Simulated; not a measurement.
# I2Cl4Hg2Pd, PBE: a self-consistent calculation at fixed positions

Program: an electronic-structure code (development build), plane waves with its own PAW datasets. The cell is a known structure type with other elements put in, at an estimated volume. It was generated, and needn't be a real material.

## Input

Lengths are in Å, energies in eV and positions fractional. Keys for the starting density, mixing and convergence are left out.

```yaml
crystal:
  lattice:
    - [-3.86061, 3.86061, 4.260817]
    - [3.86061, -3.86061, 4.260817]
    - [3.86061, 3.86061, -4.260817]
  atoms:
    - { symbol: I, position: [0.34743, 0.34743, 0.0] }
    - { symbol: I, position: [0.65257, 0.65257, 0.0] }
    - { symbol: Cl, position: [0.1997, 0.1997, 0.3994] }
    - { symbol: Cl, position: [0.1997, 0.8003, 0.0] }
    - { symbol: Cl, position: [0.8003, 0.8003, 0.6006] }
    - { symbol: Cl, position: [0.8003, 0.1997, 0.0] }
    - { symbol: Hg, position: [0.75, 0.25, 0.5] }
    - { symbol: Hg, position: [0.25, 0.75, 0.5] }
    - { symbol: Pd, position: [0.0, 0.0, 0.0] }
kpoints:
  mp_grid: { grid: [3, 3, 4], shift: [0.5, 0.5, 0.0] }
magnetization:
  spin_polarized: false
scf:
  occupations: { method: fermi_dirac }
  lower_state_search: "off"
hamiltonian:
  pseudopotentials: { kind: paw }
  xc: pbe
basis:
  ecutwfc: 420
```

## Result

- Free energy: -53944.3256 eV per cell, -5993.8140 eV per atom (its zero depends on the PAW datasets)
- Energy extrapolated to zero smearing: -53944.2093 eV per cell
- Valence electrons: 120
- k-points at the start of the run: 14
- Spin: not polarised

Electrons near each atom are the smooth valence density's integral over a sphere (radii in Å: I 1.40, Cl 1.28, Hg 1.40, Pd 1.40). The spheres may overlap, only waves up to 11 Å⁻¹ are summed, and the values aren't ionic charges.

| Atom | Electrons |
|---|---|
| I 1 | 15.05 |
| I 2 | 15.05 |
| Cl 3 | 6.27 |
| Cl 4 | 6.27 |
| Cl 5 | 6.27 |
| Cl 6 | 6.27 |
| Hg 7 | 18.35 |
| Hg 8 | 18.35 |
| Pd 9 | 17.89 |

Long-wave Fourier components of the smooth valence density, as its integral over the cell times exp(-iG·r), in electrons:

| h k l | d, Å | Re | Im |
|---|---|---|---|
| 0 1 0 | 5.722 | 6.38 | 0.00 |
| 0 1 -1 | 5.722 | 6.38 | 0.00 |
| 1 0 0 | 5.722 | 6.38 | 0.00 |
| 1 0 -1 | 5.722 | 6.38 | 0.00 |
| 0 0 1 | 5.460 | 11.7 | 0.00 |
| 1 -1 0 | 5.460 | 11.7 | 0.00 |
| 1 1 -1 | 4.261 | -5.83 | 0.00 |
| 1 -1 1 | 3.861 | 52.2 | 0.00 |
| 1 -1 -1 | 3.861 | 52.2 | 0.00 |
| 0 2 -1 | 3.359 | 33.7 | 0.00 |
| 1 1 0 | 3.359 | 33.7 | 0.00 |
| 1 1 -2 | 3.359 | 33.7 | 0.00 |
| 2 0 -1 | 3.359 | 33.7 | 0.00 |
| 0 1 1 | 3.200 | -3.94 | 0.00 |

This state isn't known to be the ground state.
